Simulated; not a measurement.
# BiKF6Cs2, a composed functional: a self-consistent calculation at fixed positions

Program: an electronic-structure code (development build), plane waves with its own PAW datasets. The cell is disordered. It was generated, and needn't be a real material.

## Input

Lengths are in Å, energies in eV and positions fractional. Keys for the starting density, mixing and convergence are left out.

```yaml
crystal:
  lattice:
    - [6.426509, -0.131783, -0.154622]
    - [-0.61915, 6.414226, 0.076096]
    - [-0.479593, 0.442305, 5.854994]
  atoms:
    - { symbol: Bi, position: [0.376302, 0.848862, 0.79538] }
    - { symbol: K, position: [0.947287, 0.389323, 0.01586] }
    - { symbol: F, position: [0.573486, 0.544406, 0.960856] }
    - { symbol: F, position: [0.287065, 0.659777, 0.137477] }
    - { symbol: F, position: [0.365978, 0.383266, 0.07181] }
    - { symbol: F, position: [0.604528, 0.136088, 0.901923] }
    - { symbol: F, position: [0.660314, 0.273607, 0.31215] }
    - { symbol: F, position: [0.744415, 0.692851, 0.779499] }
    - { symbol: Cs, position: [0.322729, 0.364266, 0.564517] }
    - { symbol: Cs, position: [0.754533, 0.841367, 0.296145] }
kpoints:
  mp_grid: { grid: [3, 3, 3], shift: [0.0, 0.5, 0.5] }
magnetization:
  spin_polarized: false
scf:
  occupations: { method: fermi_dirac }
  lower_state_search: "off"
hamiltonian:
  pseudopotentials: { kind: paw }
  xc:
    exchange: { pbe: { weight: 1.0, kappa: 0.732, mu: 0.1924 } }
    correlation: lda
total_charge: 2
basis:
  ecutwfc: 420
```

## Result

- Free energy: -30304.1328 eV per cell, -3030.4133 eV per atom (its zero depends on the PAW datasets)
- Energy extrapolated to zero smearing: -30304.0374 eV per cell
- Valence electrons: 82
- k-points at the start of the run: 14
- Spin: not polarised

Electrons near each atom are the smooth valence density's integral over a sphere (radii in Å: Bi 1.40, K 1.40, F 0.96, Cs 1.40). The spheres may overlap, only waves up to 11 Å⁻¹ are summed, and the values aren't ionic charges.

| Atom | Electrons |
|---|---|
| Bi 1 | 12.26 |
| K 2 | 7.82 |
| F 3 | 6.51 |
| F 4 | 6.60 |
| F 5 | 6.52 |
| F 6 | 6.58 |
| F 7 | 6.55 |
| F 8 | 6.56 |
| Cs 9 | 6.65 |
| Cs 10 | 6.65 |

Long-wave Fourier components of the smooth valence density, as its integral over the cell times exp(-iG·r), in electrons:

| h k l | d, Å | Re | Im |
|---|---|---|---|
| 0 1 0 | 6.378 | -13.4 | 3.05 |
| 1 0 0 | 6.356 | -25.5 | 2.78 |
| 0 0 1 | 5.837 | 23.6 | 4.65 |
| 1 -1 0 | 4.766 | -4.14 | 5.22 |
| 1 0 -1 | 4.523 | -10.1 | 6.76 |
| 0 1 1 | 4.496 | -19.6 | 8.05 |
| 1 1 0 | 4.278 | 2.18 | 2.66 |
| 0 1 -1 | 4.139 | 0.06 | -5.04 |
| 1 0 1 | 4.106 | -4.13 | -7.47 |
| 1 -1 -1 | 3.962 | -10.6 | 5.47 |
| 1 -1 1 | 3.470 | -3.33 | 2.18 |
| 1 1 -1 | 3.466 | -10.5 | 4.70 |
| 1 1 1 | 3.435 | 18.3 | -14.5 |
| 0 2 0 | 3.189 | -11.3 | 9.37 |

This state isn't known to be the ground state.
